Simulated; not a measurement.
# Rh4C8Ce4, r2SCAN: a self-consistent calculation at fixed positions

Program: an electronic-structure code (development build), plane waves with its own PAW datasets. The cell is a slab in vacuum. It was generated, and needn't be a real material.

## Input

Lengths are in Å, energies in eV and positions fractional. Keys for the starting density, mixing and convergence are left out.

```yaml
crystal:
  lattice:
    - [15.021816, 0.0, 0.0]
    - [-0.155979, -3.886842, 0.0]
    - [0.0, 0.0, 14.900631]
  atoms:
    - { symbol: Rh, position: [0.593314, 0.147477, 0.034289] }
    - { symbol: Rh, position: [0.338429, 0.1586, 0.21787] }
    - { symbol: Rh, position: [0.087354, 0.815291, 0.220885] }
    - { symbol: Rh, position: [0.847688, 0.873098, 0.041105] }
    - { symbol: C, position: [0.461378, 0.174252, 0.034067] }
    - { symbol: C, position: [0.196695, 0.141357, 0.218812] }
    - { symbol: C, position: [0.952603, 0.83373, 0.220956] }
    - { symbol: C, position: [0.70558, 0.846492, 0.047968] }
    - { symbol: C, position: [0.633571, 0.641503, 0.036844] }
    - { symbol: C, position: [0.381874, 0.147333, 0.088299] }
    - { symbol: C, position: [0.131598, 0.353458, 0.217002] }
    - { symbol: C, position: [0.884994, 0.838808, 0.169961] }
    - { symbol: Ce, position: [0.999018, 0.370474, 0.089697] }
    - { symbol: Ce, position: [0.74149, 0.35023, 0.170236] }
    - { symbol: Ce, position: [0.491151, 0.645321, 0.166223] }
    - { symbol: Ce, position: [0.249923, 0.633202, 0.086159] }
kpoints:
  mp_grid: { grid: [2, 5, 1], shift: [0.0, 0.5, 0.0] }
magnetization:
  spin_polarized: false
scf:
  occupations: { method: fermi_dirac }
  lower_state_search: standard
hamiltonian:
  pseudopotentials: { kind: paw }
  xc: r2scan
basis:
  ecutwfc: 500
```

## Result

- Free energy: -54024.4802 eV per cell, -3376.5300 eV per atom (its zero depends on the PAW datasets)
- Energy extrapolated to zero smearing: -54023.9822 eV per cell
- Valence electrons: 148
- k-points at the start of the run: 6
- Spin: not polarised

Electrons near each atom are the smooth valence density's integral over a sphere (radii in Å: Rh 1.40, C 1.06, Ce 1.40). The spheres may overlap, only waves up to 11 Å⁻¹ are summed, and the values aren't ionic charges.

| Atom | Electrons |
|---|---|
| Rh 1 | 16.71 |
| Rh 2 | 16.34 |
| Rh 3 | 16.74 |
| Rh 4 | 16.34 |
| C 5 | 3.89 |
| C 6 | 4.29 |
| C 7 | 4.24 |
| C 8 | 4.25 |
| C 9 | 4.28 |
| C 10 | 4.01 |
| C 11 | 4.35 |
| C 12 | 4.35 |
| Ce 13 | 9.27 |
| Ce 14 | 9.25 |
| Ce 15 | 9.26 |
| Ce 16 | 9.25 |

Long-wave Fourier components of the smooth valence density, as its integral over the cell times exp(-iG·r), in electrons:

| h k l | d, Å | Re | Im |
|---|---|---|---|
| 1 0 0 | 15.010 | 0.79 | -0.35 |
| 0 0 1 | 14.901 | 88.3 | -92.3 |
| 1 0 1 | 10.575 | -22.9 | 8.98 |
| 1 0 -1 | 10.575 | 9.34 | 24.0 |
| 2 0 0 | 7.505 | 1.61 | 0.13 |
| 0 0 2 | 7.450 | -3.39 | -76.9 |
| 2 0 1 | 6.703 | 2.25 | 0.55 |
| 2 0 -1 | 6.703 | -0.03 | 1.31 |
| 1 0 2 | 6.673 | -13.5 | 35.8 |
| 1 0 -2 | 6.673 | -16.7 | 35.6 |
| 2 0 2 | 5.287 | 5.13 | -0.07 |
| 2 0 -2 | 5.287 | -3.78 | -0.33 |
| 3 0 0 | 5.003 | 2.98 | 1.12 |
| 0 0 3 | 4.967 | -13.9 | -12.3 |

This state isn't known to be the ground state.
